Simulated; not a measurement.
# Ag2Te4SeGa, r2SCAN: a self-consistent calculation at fixed positions

Program: an electronic-structure code (development build), plane waves with its own PAW datasets. The cell is a crystal's, with a point defect. It was generated, and needn't be a real material.

## Input

Lengths are in Å, energies in eV and positions fractional. Keys for the starting density, mixing and convergence are left out.

```yaml
crystal:
  lattice:
    - [-7.7e-05, 6.559381, 0.11165]
    - [6.463333, -7.7e-05, -0.047186]
    - [3.276428, 3.173649, -5.945992]
  atoms:
    - { symbol: Ag, position: [0.013437, 0.986755, 0.993422] }
    - { symbol: Ag, position: [0.773412, 0.24855, 0.503859] }
    - { symbol: Te, position: [0.400528, 0.418406, 0.738461] }
    - { symbol: Te, position: [0.632238, 0.117851, 0.24988] }
    - { symbol: Te, position: [0.86865, 0.847489, 0.775912] }
    - { symbol: Te, position: [0.145877, 0.612786, 0.247863] }
    - { symbol: Se, position: [0.498753, 0.521706, 0.981164] }
    - { symbol: Ga, position: [0.247727, 0.750286, 0.491701] }
kpoints:
  mp_grid: { grid: [3, 3, 3], shift: [0.0, 0.0, 0.5] }
magnetization:
  spin_polarized: false
scf:
  occupations: { method: fermi_dirac }
  lower_state_search: "off"
hamiltonian:
  pseudopotentials: { kind: paw }
  xc: r2scan
basis:
  ecutwfc: 500
```

## Result

- Free energy: -52454.5592 eV per cell, -6556.8199 eV per atom (its zero depends on the PAW datasets)
- Energy extrapolated to zero smearing: -52454.4930 eV per cell
- Valence electrons: 131
- k-points at the start of the run: 14
- Spin: not polarised

Electrons near each atom are the smooth valence density's integral over a sphere (radii in Å: Ag 1.40, Te 1.40, Se 1.40, Ga 1.40). The spheres may overlap, only waves up to 11 Å⁻¹ are summed, and the values aren't ionic charges.

| Atom | Electrons |
|---|---|
| Ag 1 | 18.05 |
| Ag 2 | 18.05 |
| Te 3 | 14.16 |
| Te 4 | 14.07 |
| Te 5 | 14.16 |
| Te 6 | 14.17 |
| Se 7 | 15.04 |
| Ga 8 | 11.88 |

Long-wave Fourier components of the smooth valence density, as its integral over the cell times exp(-iG·r), in electrons:

| h k l | d, Å | Re | Im |
|---|---|---|---|
| 0 0 1 | 5.975 | 3.94 | 1.91 |
| 1 0 0 | 5.834 | 2.61 | 5.01 |
| 0 1 1 | 5.720 | 0.76 | 6.25 |
| 1 0 1 | 5.666 | -1.01 | -6.54 |
| 0 1 0 | 5.650 | -1.21 | 2.04 |
| 1 1 1 | 4.604 | 3.51 | 5.61 |
| 1 -1 0 | 4.602 | 2.30 | 4.97 |
| 1 -1 -1 | 3.709 | 47.8 | -48.7 |
| 1 1 0 | 3.671 | 53.2 | 39.1 |
| 1 1 2 | 3.623 | 45.3 | -41.9 |
| 1 -1 1 | 3.586 | 53.4 | 41.5 |
| 1 0 -1 | 3.458 | 4.67 | -2.24 |
| 0 1 2 | 3.414 | 0.73 | -2.46 |
| 0 1 -1 | 3.369 | 6.58 | 12.3 |

This state isn't known to be the ground state.
